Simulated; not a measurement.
# WCu, PBE: a self-consistent calculation at fixed positions

Program: an electronic-structure code (development build), plane waves with its own PAW datasets. The cell is a known structure type with other elements put in, at an estimated volume. It was generated, and needn't be a real material.

## Input

Lengths are in Å, energies in eV and positions fractional. Keys for the starting density, mixing and convergence are left out.

```yaml
crystal:
  lattice:
    - [2.967112, 0.0, 0.0]
    - [0.0, 2.967112, 0.0]
    - [0.0, 0.0, 2.967112]
  atoms:
    - { symbol: W, position: [0.0, 0.0, 0.0] }
    - { symbol: Cu, position: [0.5, 0.5, 0.5] }
kpoints:
  mp_grid: { grid: [6, 6, 6], shift: [0.0, 0.0, 0.0] }
magnetization:
  spin_polarized: false
scf:
  occupations: { method: fermi_dirac }
  lower_state_search: "off"
hamiltonian:
  pseudopotentials: { kind: paw }
  xc: pbe
basis:
  ecutwfc: 420
```

## Result

- Free energy: -17008.6767 eV per cell, -8504.3384 eV per atom (its zero depends on the PAW datasets)
- Energy extrapolated to zero smearing: -17008.6351 eV per cell
- Valence electrons: 33
- k-points at the start of the run: 20
- Spin: not polarised

Electrons near each atom are the smooth valence density's integral over a sphere (radii in Å: W 1.40, Cu 1.40). The spheres may overlap, only waves up to 11 Å⁻¹ are summed, and the values aren't ionic charges.

| Atom | Electrons |
|---|---|
| W 1 | 12.79 |
| Cu 2 | 19.31 |

Long-wave Fourier components of the smooth valence density, as its integral over the cell times exp(-iG·r), in electrons:

| h k l | d, Å | Re | Im |
|---|---|---|---|
| 0 0 1 | 2.967 | -7.24 | 0.00 |
| 0 1 0 | 2.967 | -7.24 | 0.00 |
| 1 0 0 | 2.967 | -7.24 | 0.00 |
| 0 1 1 | 2.098 | 16.0 | 0.00 |
| 0 1 -1 | 2.098 | 16.0 | 0.00 |
| 1 0 1 | 2.098 | 16.0 | 0.00 |
| 1 0 -1 | 2.098 | 16.0 | 0.00 |
| 1 1 0 | 2.098 | 16.0 | 0.00 |
| 1 -1 0 | 2.098 | 16.0 | 0.00 |
| 1 1 1 | 1.713 | -7.13 | 0.00 |
| 1 1 -1 | 1.713 | -7.13 | 0.00 |
| 1 -1 1 | 1.713 | -7.13 | 0.00 |
| 1 -1 -1 | 1.713 | -7.13 | 0.00 |
| 0 0 2 | 1.484 | 10.3 | 0.00 |

This state isn't known to be the ground state.
